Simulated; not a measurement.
# CoCl2, r2SCAN: a self-consistent calculation at fixed positions

Program: an electronic-structure code (development build), plane waves with its own PAW datasets. The cell is strained, with displaced atoms. It was generated, and needn't be a real material.

## Input

Lengths are in Å, energies in eV and positions fractional. Keys for the starting density, mixing and convergence are left out.

```yaml
crystal:
  lattice:
    - [1.793428, 3.047166, -0.030711]
    - [-1.747832, 3.020841, -0.018523]
    - [-1.783012, 0.951569, 5.751833]
  atoms:
    - { symbol: Co, position: [0.011746, 0.953563, 0.026] }
    - { symbol: Cl, position: [0.275528, 0.483777, 0.745295] }
    - { symbol: Cl, position: [0.72444, 0.500721, 0.226184] }
kpoints:
  mp_grid: { grid: [6, 6, 3], shift: [0.5, 0.5, 0.0] }
magnetization:
  spin_polarized: false
scf:
  occupations: { method: gaussian, width: 0.1133 }
  lower_state_search: "off"
hamiltonian:
  pseudopotentials: { kind: paw }
  xc: r2scan
basis:
  ecutwfc: 500
```

## Result

- Free energy: -7299.8737 eV per cell, -2433.2912 eV per atom (its zero depends on the PAW datasets)
- Energy extrapolated to zero smearing: -7299.8470 eV per cell
- Valence electrons: 31
- k-points at the start of the run: 54
- Spin: not polarised

Electrons near each atom are the smooth valence density's integral over a sphere (radii in Å: Co 1.39, Cl 1.28). The spheres may overlap, only waves up to 11 Å⁻¹ are summed, and the values aren't ionic charges.

| Atom | Electrons |
|---|---|
| Co 1 | 16.30 |
| Cl 2 | 6.15 |
| Cl 3 | 6.27 |

Long-wave Fourier components of the smooth valence density, as its integral over the cell times exp(-iG·r), in electrons:

| h k l | d, Å | Re | Im |
|---|---|---|---|
| 0 0 1 | 5.753 | 15.8 | -2.36 |
| 1 0 0 | 3.023 | 11.4 | -0.93 |
| 1 1 0 | 2.996 | 12.9 | 2.74 |
| 0 1 1 | 2.991 | 12.3 | 1.59 |
| 1 0 -1 | 2.912 | 5.68 | 1.71 |
| 0 0 2 | 2.877 | 5.27 | -5.14 |
| 0 1 0 | 2.868 | 5.23 | 3.23 |
| 1 1 1 | 2.848 | 5.92 | -0.22 |
| 1 1 -1 | 2.501 | 15.5 | 4.05 |
| 1 0 1 | 2.489 | 15.8 | -2.26 |
| 0 1 2 | 2.482 | 16.1 | 0.69 |
| 1 0 -2 | 2.314 | 10.5 | 2.70 |
| 0 1 -1 | 2.283 | 9.02 | 4.74 |
| 1 1 2 | 2.261 | 9.57 | -1.39 |

This state isn't known to be the ground state.
